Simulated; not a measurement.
# Nd2Ni2Mg10, r2SCAN: a self-consistent calculation at fixed positions

Program: an electronic-structure code (development build), plane waves with its own PAW datasets. The cell is a crystal's, with a point defect. It was generated, and needn't be a real material.

## Input

Lengths are in Å, energies in eV and positions fractional. Keys for the starting density, mixing and convergence are left out.

```yaml
crystal:
  lattice:
    - [4.506084, 0.045972, -0.075993]
    - [2.201822, -4.910736, 0.000273]
    - [0.233844, 0.105697, -13.708434]
  atoms:
    - { symbol: Nd, position: [0.576088, 0.778684, 0.756693], spin: 3.0 }
    - { symbol: Nd, position: [0.396719, 0.206195, 0.2524], spin: -3.0 }
    - { symbol: Ni, position: [0.350178, 0.349801, 0.752998], spin: -2.0 }
    - { symbol: Mg, position: [0.692908, 0.648438, 0.247251] }
    - { symbol: Mg, position: [0.861764, 0.233593, 0.865407] }
    - { symbol: Mg, position: [0.071968, 0.800355, 0.362138] }
    - { symbol: Mg, position: [0.090422, 0.810619, 0.131322] }
    - { symbol: Mg, position: [0.899135, 0.208649, 0.64317] }
    - { symbol: Mg, position: [0.189794, 0.609065, 0.931181] }
    - { symbol: Ni, position: [0.828099, 0.387982, 0.416601], spin: 2.0 }
    - { symbol: Mg, position: [0.807294, 0.396224, 0.066652] }
    - { symbol: Mg, position: [0.21408, 0.592885, 0.567795] }
    - { symbol: Mg, position: [0.514387, 0.029622, 0.99072] }
    - { symbol: Mg, position: [0.477577, 0.970219, 0.496379] }
kpoints:
  mp_grid: { grid: [4, 4, 2], shift: [0.0, 0.0, 0.0] }
magnetization:
  spin_polarized: true
scf:
  occupations: { method: fermi_dirac }
hamiltonian:
  pseudopotentials: { kind: paw }
  xc: r2scan
basis:
  ecutwfc: 500
```

## Result

- Free energy: -45644.5414 eV per cell, -3260.3244 eV per atom (its zero depends on the PAW datasets)
- Energy extrapolated to zero smearing: -45644.3768 eV per cell
- Valence electrons: 164
- k-points at the start of the run: 20
- Spin: collinear
- Total spin moment of the cell: about -0.2 μB

Electrons near each atom are the smooth valence density's integral over a sphere (radii in Å: Nd 1.40, Ni 1.38, Mg 1.40). The spheres may overlap, only waves up to 11 Å⁻¹ are summed, and the values aren't ionic charges. The spin moments are the program's own, from other spheres that don't overlap.

| Atom | Electrons | Spin moment, μB |
|---|---|---|
| Nd 1 | 11.55 | 3.31 |
| Nd 2 | 11.61 | -3.38 |
| Ni 3 | 17.51 | -0.10 |
| Mg 4 | 9.23 | -0.04 |
| Mg 5 | 9.03 | 0.01 |
| Mg 6 | 8.97 | -0.01 |
| Mg 7 | 9.01 | -0.01 |
| Mg 8 | 8.93 | 0.01 |
| Mg 9 | 8.99 | 0.01 |
| Ni 10 | 17.24 | 0.06 |
| Mg 11 | 9.00 | 0.00 |
| Mg 12 | 8.88 | 0.00 |
| Mg 13 | 8.92 | 0.00 |
| Mg 14 | 8.83 | 0.00 |

Long-wave Fourier components of the smooth valence density, as its integral over the cell times exp(-iG·r), in electrons:

| h k l | d, Å | Re | Im |
|---|---|---|---|
| 0 0 1 | 13.701 | -4.92 | 3.92 |
| 0 0 2 | 6.851 | -10.3 | 11.3 |
| 0 1 0 | 4.933 | -17.2 | -12.3 |
| 0 1 -1 | 4.663 | -9.36 | 5.63 |
| 0 1 1 | 4.619 | 18.0 | -1.92 |
| 0 0 3 | 4.567 | 1.50 | -15.6 |
| 1 0 0 | 4.128 | -2.38 | 2.30 |
| 1 1 0 | 4.066 | -1.12 | -0.83 |
| 0 1 -2 | 4.032 | 0.63 | 10.3 |
| 1 0 1 | 3.994 | 8.73 | -13.7 |
| 0 1 2 | 3.975 | 10.8 | -0.76 |
| 1 1 1 | 3.924 | -11.3 | 11.5 |
| 1 0 -1 | 3.913 | -16.3 | 9.50 |
| 1 1 -1 | 3.872 | 11.0 | 8.75 |

This state isn't known to be the ground state. An open f shell has many self-consistent states, and a run often ends in a higher one.
